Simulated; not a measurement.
# Au3In3Nd3, PBE: a self-consistent calculation at fixed positions

Program: an electronic-structure code (development build), plane waves with its own PAW datasets. The cell matches entry 1510191 of the Crystallography Open Database, at 1.002 times its volume per atom.

## Input

Lengths are in Å, energies in eV and positions fractional. Keys for the starting density, mixing and convergence are left out.

```yaml
crystal:
  lattice:
    - [3.862672, 6.690344, 0.0]
    - [-3.862672, 6.690344, 0.0]
    - [0.0, 0.0, 4.127389]
  atoms:
    - { symbol: Au, position: [0.0, 0.0, 0.5] }
    - { symbol: Au, position: [0.3333, 0.3334, 0.0] }
    - { symbol: Au, position: [0.6667, 0.6666, 0.0] }
    - { symbol: In, position: [0.245, 0.755, 0.0] }
    - { symbol: In, position: [0.755, 0.0, 0.0] }
    - { symbol: In, position: [0.0, 0.245, 0.0] }
    - { symbol: Nd, position: [0.585, 0.415, 0.5] }
    - { symbol: Nd, position: [0.415, 0.0, 0.5] }
    - { symbol: Nd, position: [0.0, 0.585, 0.5] }
kpoints:
  mp_grid: { grid: [3, 3, 4], shift: [0.0, 0.0, 0.5] }
magnetization:
  spin_polarized: false
scf:
  occupations: { method: fermi_dirac }
  lower_state_search: "off"
hamiltonian:
  pseudopotentials: { kind: paw }
  xc: pbe
basis:
  ecutwfc: 420
```

## Result

- Free energy: -78235.9646 eV per cell, -8692.8850 eV per atom (its zero depends on the PAW datasets)
- Energy extrapolated to zero smearing: -78235.0076 eV per cell
- Valence electrons: 138
- k-points at the start of the run: 8
- Spin: not polarised

Electrons near each atom are the smooth valence density's integral over a sphere (radii in Å: Au 1.40, In 1.40, Nd 1.40). The spheres may overlap, only waves up to 11 Å⁻¹ are summed, and the values aren't ionic charges.

| Atom | Electrons |
|---|---|
| Au 1 | 18.00 |
| Au 2 | 17.92 |
| Au 3 | 17.92 |
| In 4 | 11.55 |
| In 5 | 11.55 |
| In 6 | 11.55 |
| Nd 7 | 11.52 |
| Nd 8 | 11.52 |
| Nd 9 | 11.52 |

Long-wave Fourier components of the smooth valence density, as its integral over the cell times exp(-iG·r), in electrons:

| h k l | d, Å | Re | Im |
|---|---|---|---|
| 0 1 0 | 6.690 | 3.71 | 0.00 |
| 1 1 0 | 6.690 | 3.72 | 0.00 |
| 1 0 0 | 6.690 | 3.72 | 0.00 |
| 0 0 1 | 4.127 | 16.1 | 0.00 |
| 1 2 0 | 3.863 | 23.0 | 1.55 |
| 1 -1 0 | 3.863 | 23.0 | 1.55 |
| 2 1 0 | 3.863 | 23.0 | -1.55 |
| 0 1 1 | 3.513 | -11.8 | 0.00 |
| 0 1 -1 | 3.513 | -11.8 | 0.00 |
| 1 0 1 | 3.513 | -11.8 | 0.00 |
| 1 0 -1 | 3.513 | -11.8 | 0.00 |
| 1 1 1 | 3.513 | -11.8 | 0.00 |
| 1 1 -1 | 3.513 | -11.8 | 0.00 |
| 0 2 0 | 3.345 | 6.26 | 0.00 |

This state isn't known to be the ground state.
